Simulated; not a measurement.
# Cu2K2Ho2, r2SCAN: a self-consistent calculation at fixed positions

Program: an electronic-structure code (development build), plane waves with its own PAW datasets. The cell is a known structure type with other elements put in, at an estimated volume. It was generated, and needn't be a real material.

## Input

Lengths are in Å, energies in eV and positions fractional. Keys for the starting density, mixing and convergence are left out.

```yaml
crystal:
  lattice:
    - [4.619221, 0.0, 0.0]
    - [-2.30961, 4.000366, 0.0]
    - [0.0, 0.0, 8.21232]
  atoms:
    - { symbol: Cu, position: [0.3333, 0.6667, 0.25] }
    - { symbol: Cu, position: [0.6666, 0.3333, 0.75] }
    - { symbol: K, position: [0.3333, 0.6667, 0.75] }
    - { symbol: K, position: [0.6666, 0.3333, 0.25] }
    - { symbol: Ho, position: [0.0, 0.0, 0.0] }
    - { symbol: Ho, position: [0.0, 0.0, 0.5] }
kpoints:
  mp_grid: { grid: [5, 5, 3], shift: [0.0, 0.0, 0.0] }
magnetization:
  spin_polarized: false
scf:
  occupations: { method: fermi_dirac }
  lower_state_search: standard
hamiltonian:
  pseudopotentials: { kind: paw }
  xc: r2scan
basis:
  ecutwfc: 500
```

## Result

- Free energy: -38999.0042 eV per cell, -6499.8340 eV per atom (its zero depends on the PAW datasets)
- Valence electrons: 98
- Spin: not polarised

Electrons near each atom are the smooth valence density's integral over a sphere (radii in Å: Cu 1.40, K 1.40, Ho 1.40). The spheres may overlap, only waves up to 11 Å⁻¹ are summed, and the values aren't ionic charges.

| Atom | Electrons |
|---|---|
| Cu 1 | 18.40 |
| Cu 2 | 18.40 |
| K 3 | 8.08 |
| K 4 | 8.08 |
| Ho 5 | 18.81 |
| Ho 6 | 18.81 |

Long-wave Fourier components of the smooth valence density, as its integral over the cell times exp(-iG·r), in electrons:

| h k l | d, Å | Re | Im |
|---|---|---|---|
| 0 0 2 | 4.106 | -13.1 | 0.00 |
| 0 1 0 | 4.000 | 9.27 | 0.00 |
| 1 0 0 | 4.000 | 9.26 | -0.01 |
| 1 -1 0 | 4.000 | 9.26 | -0.01 |
| 0 1 1 | 3.596 | 17.3 | 0.00 |
| 0 1 -1 | 3.596 | -17.3 | 0.00 |
| 1 0 1 | 3.596 | -17.3 | -0.01 |
| 1 0 -1 | 3.596 | 17.3 | 0.01 |
| 1 -1 1 | 3.596 | 17.3 | 0.01 |
| 1 -1 -1 | 3.596 | -17.3 | -0.01 |
| 0 1 2 | 2.865 | 45.3 | 0.00 |
| 0 1 -2 | 2.865 | 45.3 | 0.00 |
| 1 0 2 | 2.865 | 45.3 | 0.01 |
| 1 0 -2 | 2.865 | 45.3 | 0.01 |

This state isn't known to be the ground state.
